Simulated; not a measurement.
# Si4Rb2, PBE: a self-consistent calculation at fixed positions

Program: an electronic-structure code (development build), plane waves with its own PAW datasets. The cell is a known structure type with other elements put in, at an estimated volume. It was generated, and needn't be a real material.

## Input

Lengths are in Å, energies in eV and positions fractional. Keys for the starting density, mixing and convergence are left out.

```yaml
crystal:
  lattice:
    - [0.0, 4.453765, 0.0]
    - [4.453765, 0.0, 0.0]
    - [2.226882, 2.226882, -7.345299]
  atoms:
    - { symbol: Si, position: [0.416, 0.416, 0.168] }
    - { symbol: Si, position: [0.166, 0.666, 0.668] }
    - { symbol: Si, position: [0.334, 0.834, 0.332] }
    - { symbol: Si, position: [0.584, 0.584, 0.832] }
    - { symbol: Rb, position: [0.0, 0.0, 0.0] }
    - { symbol: Rb, position: [0.75, 0.25, 0.5] }
kpoints:
  mp_grid: { grid: [4, 4, 3], shift: [0.0, 0.0, 0.0] }
magnetization:
  spin_polarized: false
scf:
  occupations: { method: cold, width: 0.0544 }
  lower_state_search: "off"
hamiltonian:
  pseudopotentials: { kind: paw }
  xc: pbe
basis:
  ecutwfc: 420
```

## Result

- Free energy: -9075.4490 eV per cell, -1512.5748 eV per atom (its zero depends on the PAW datasets)
- Energy extrapolated to zero smearing: -9075.4488 eV per cell
- Valence electrons: 34
- k-points at the start of the run: 17
- Spin: not polarised

Electrons near each atom are the smooth valence density's integral over a sphere (radii in Å: Si 1.40, Rb 1.40). The spheres may overlap, only waves up to 11 Å⁻¹ are summed, and the values aren't ionic charges.

| Atom | Electrons |
|---|---|
| Si 1 | 3.19 |
| Si 2 | 3.19 |
| Si 3 | 3.19 |
| Si 4 | 3.19 |
| Rb 5 | 7.56 |
| Rb 6 | 7.56 |

Long-wave Fourier components of the smooth valence density, as its integral over the cell times exp(-iG·r), in electrons:

| h k l | d, Å | Re | Im |
|---|---|---|---|
| 0 1 0 | 4.262 | 2.26 | -2.26 |
| 0 1 1 | 4.262 | 2.26 | 2.26 |
| 1 0 0 | 4.262 | 2.26 | 2.26 |
| 1 0 1 | 4.262 | 2.26 | -2.26 |
| 0 0 2 | 3.673 | 6.80 | 0.00 |
| 0 1 2 | 3.295 | 4.65 | -4.65 |
| 0 1 -1 | 3.295 | 4.65 | 4.65 |
| 1 0 2 | 3.295 | 4.65 | 4.65 |
| 1 0 -1 | 3.295 | 4.65 | -4.65 |
| 1 1 0 | 2.894 | 9.82 | 0.00 |
| 1 1 2 | 2.894 | 9.81 | 0.00 |
| 1 -1 1 | 2.894 | 9.82 | 0.00 |
| 1 -1 -1 | 2.894 | 9.82 | 0.00 |
| 0 1 3 | 2.453 | 3.85 | 3.85 |

This state isn't known to be the ground state.
